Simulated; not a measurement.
# Sc15MgN16, a composed functional: a self-consistent calculation at fixed positions

Program: an electronic-structure code (development build), plane waves with its own PAW datasets. The cell is a crystal's, with a point defect. It was generated, and needn't be a real material.

## Input

Lengths are in Å, energies in eV and positions fractional. Keys for the starting density, mixing and convergence are left out.

```yaml
crystal:
  lattice:
    - [-2.181418, -4.363954, 2.180784]
    - [6.548269, -4.364595, 2.18352]
    - [2.184153, 4.365772, 6.548724]
  atoms:
    - { symbol: Sc, position: [0.997868, 0.991313, 0.009441] }
    - { symbol: Sc, position: [0.010651, 0.266453, 0.245433] }
    - { symbol: Sc, position: [0.99803, 0.506674, 0.509766] }
    - { symbol: Sc, position: [0.011402, 0.751511, 0.74688] }
    - { symbol: Sc, position: [0.516915, 0.992104, 0.505205] }
    - { symbol: Sc, position: [0.995912, 0.129036, 0.628595] }
    - { symbol: Sc, position: [0.491762, 0.257175, 0.742096] }
    - { symbol: Sc, position: [0.987365, 0.382297, 0.87375] }
    - { symbol: Sc, position: [0.466613, 0.500153, 0.999552] }
    - { symbol: Mg, position: [0.970109, 0.623551, 0.124169] }
    - { symbol: Sc, position: [0.509948, 0.743048, 0.251152] }
    - { symbol: Sc, position: [0.02516, 0.878546, 0.372324] }
    - { symbol: Sc, position: [0.524403, 0.125391, 0.136388] }
    - { symbol: Sc, position: [0.506769, 0.370673, 0.37264] }
    - { symbol: Sc, position: [0.492142, 0.631941, 0.612846] }
    - { symbol: Sc, position: [0.488846, 0.87615, 0.890341] }
    - { symbol: "N", position: [0.751941, 0.13543, 0.369184] }
    - { symbol: "N", position: [0.728575, 0.375189, 0.633333] }
    - { symbol: "N", position: [0.766223, 0.631516, 0.880802] }
    - { symbol: "N", position: [0.754406, 0.87433, 0.115566] }
    - { symbol: "N", position: [0.765848, 0.990317, 0.752187] }
    - { symbol: "N", position: [0.257565, 0.128506, 0.867164] }
    - { symbol: "N", position: [0.766583, 0.241823, 0.99475] }
    - { symbol: "N", position: [0.251238, 0.365696, 0.130196] }
    - { symbol: "N", position: [0.73622, 0.505152, 0.250485] }
    - { symbol: "N", position: [0.25569, 0.621247, 0.382728] }
    - { symbol: "N", position: [0.757709, 0.747155, 0.506387] }
    - { symbol: "N", position: [0.279434, 0.869282, 0.610601] }
    - { symbol: "N", position: [0.244791, 0.989813, 0.251411] }
    - { symbol: "N", position: [0.242065, 0.249335, 0.504011] }
    - { symbol: "N", position: [0.236124, 0.494885, 0.749317] }
    - { symbol: "N", position: [0.265292, 0.74684, 0.997986] }
kpoints:
  mp_grid: { grid: [4, 3, 3], shift: [0.5, 0.0, 0.0] }
magnetization:
  spin_polarized: false
scf:
  occupations: { method: gaussian, width: 0.0543 }
  lower_state_search: "off"
hamiltonian:
  pseudopotentials: { kind: paw }
  xc: { exchange: { rpw86: 0.21, pbe: 0.79 }, correlation: lyp }
basis:
  ecutwfc: 420
```

## Result

- Free energy: -40259.5916 eV per cell, -1258.1122 eV per atom (its zero depends on the PAW datasets)
- Energy extrapolated to zero smearing: -40259.5876 eV per cell
- Valence electrons: 255
- k-points at the start of the run: 18
- Spin: not polarised

Electrons near each atom are the smooth valence density's integral over a sphere (radii in Å: Sc 1.40, Mg 1.40, N 1.02). The spheres may overlap, only waves up to 11 Å⁻¹ are summed, and the values aren't ionic charges.

| Atom | Electrons |
|---|---|
| Sc 1 | 10.33 |
| Sc 2 | 10.30 |
| Sc 3 | 10.29 |
| Sc 4 | 10.29 |
| Sc 5 | 10.29 |
| Sc 6 | 10.20 |
| Sc 7 | 10.39 |
| Sc 8 | 10.31 |
| Sc 9 | 10.21 |
| Mg 10 | 9.74 |
| Sc 11 | 10.27 |
| Sc 12 | 10.37 |
| Sc 13 | 10.23 |
| Sc 14 | 10.31 |
| Sc 15 | 10.43 |
| Sc 16 | 10.37 |
| N 17 | 5.07 |
| N 18 | 5.08 |
| N 19 | 4.97 |
| N 20 | 5.09 |
| N 21 | 5.01 |
| N 22 | 5.00 |
| N 23 | 5.02 |
| N 24 | 5.11 |
| N 25 | 5.07 |
| N 26 | 5.04 |
| N 27 | 5.08 |
| N 28 | 5.08 |
| N 29 | 5.06 |
| N 30 | 5.03 |
| N 31 | 5.10 |
| N 32 | 5.08 |

Long-wave Fourier components of the smooth valence density, as its integral over the cell times exp(-iG·r), in electrons:

| h k l | d, Å | Re | Im |
|---|---|---|---|
| 0 0 1 | 7.809 | -1.02 | -0.34 |
| 0 1 0 | 7.808 | -1.38 | 1.40 |
| 0 1 1 | 6.175 | 0.75 | -0.76 |
| 0 1 -1 | 5.040 | 0.64 | 0.72 |
| 1 0 0 | 5.038 | -0.23 | 0.05 |
| 1 0 -1 | 4.842 | 0.13 | -0.32 |
| 1 1 0 | 4.841 | 0.33 | 0.51 |
| 1 1 -1 | 4.365 | 0.11 | 2.04 |
| 0 0 2 | 3.905 | 1.12 | -3.81 |
| 0 2 0 | 3.904 | -1.88 | 2.72 |
| 1 -1 -1 | 3.904 | 1.52 | 3.17 |
| 1 1 1 | 3.903 | -3.23 | 0.16 |
| 0 1 2 | 3.811 | 0.94 | 5.67 |
| 0 2 1 | 3.811 | 1.19 | 0.94 |

This state isn't known to be the ground state.
